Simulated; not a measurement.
# BIr3, LDA: a self-consistent calculation at fixed positions

Program: an electronic-structure code (development build), plane waves with its own PAW datasets. The cell is a known structure type with other elements put in, then strained and with its atoms displaced. It was generated, and needn't be a real material.

## Input

Lengths are in Å, energies in eV and positions fractional. Keys for the starting density, mixing and convergence are left out.

```yaml
crystal:
  lattice:
    - [3.65011, 0.034136, 0.030906]
    - [0.034136, 3.718902, 0.018569]
    - [0.030906, 0.018569, 3.747409]
  atoms:
    - { symbol: B, position: [0.030268, 0.925049, 0.004679] }
    - { symbol: Ir, position: [0.011003, 0.423495, 0.454335] }
    - { symbol: Ir, position: [0.501183, 0.954514, 0.404536] }
    - { symbol: Ir, position: [0.473872, 0.542566, 0.01177] }
kpoints:
  mp_grid: { grid: [5, 5, 5], shift: [0.0, 0.5, 0.0] }
magnetization:
  spin_polarized: false
scf:
  occupations: { method: gaussian, width: 0.0292 }
  lower_state_search: "off"
hamiltonian:
  pseudopotentials: { kind: paw }
  xc: lda
basis:
  ecutwfc: 420
```

## Result

- Free energy: -35135.2924 eV per cell, -8783.8231 eV per atom (its zero depends on the PAW datasets)
- Energy extrapolated to zero smearing: -35135.2915 eV per cell
- Valence electrons: 54
- k-points at the start of the run: 63
- Spin: not polarised

Electrons near each atom are the smooth valence density's integral over a sphere (radii in Å: B 1.15, Ir 1.40). The spheres may overlap, only waves up to 11 Å⁻¹ are summed, and the values aren't ionic charges.

| Atom | Electrons |
|---|---|
| B 1 | 2.66 |
| Ir 2 | 16.44 |
| Ir 3 | 16.77 |
| Ir 4 | 16.83 |

Long-wave Fourier components of the smooth valence density, as its integral over the cell times exp(-iG·r), in electrons:

| h k l | d, Å | Re | Im |
|---|---|---|---|
| 0 0 1 | 3.747 | -7.66 | -11.0 |
| 0 1 0 | 3.718 | -9.04 | 1.79 |
| 1 0 0 | 3.649 | -9.85 | -2.98 |
| 0 1 1 | 2.652 | -6.51 | 2.71 |
| 1 0 1 | 2.636 | -8.92 | 1.96 |
| 1 1 0 | 2.629 | -6.64 | -6.44 |
| 0 1 -1 | 2.627 | -7.30 | 6.47 |
| 1 0 -1 | 2.593 | -8.25 | -4.08 |
| 1 -1 0 | 2.581 | -6.87 | 9.81 |
| 1 1 1 | 2.171 | 16.2 | 8.24 |
| 1 1 -1 | 2.133 | 19.2 | -1.25 |
| 1 -1 1 | 2.130 | 18.4 | 2.16 |
| 1 -1 -1 | 2.120 | 14.0 | -6.82 |
| 0 0 2 | 1.873 | 11.2 | 6.55 |

This state isn't known to be the ground state.
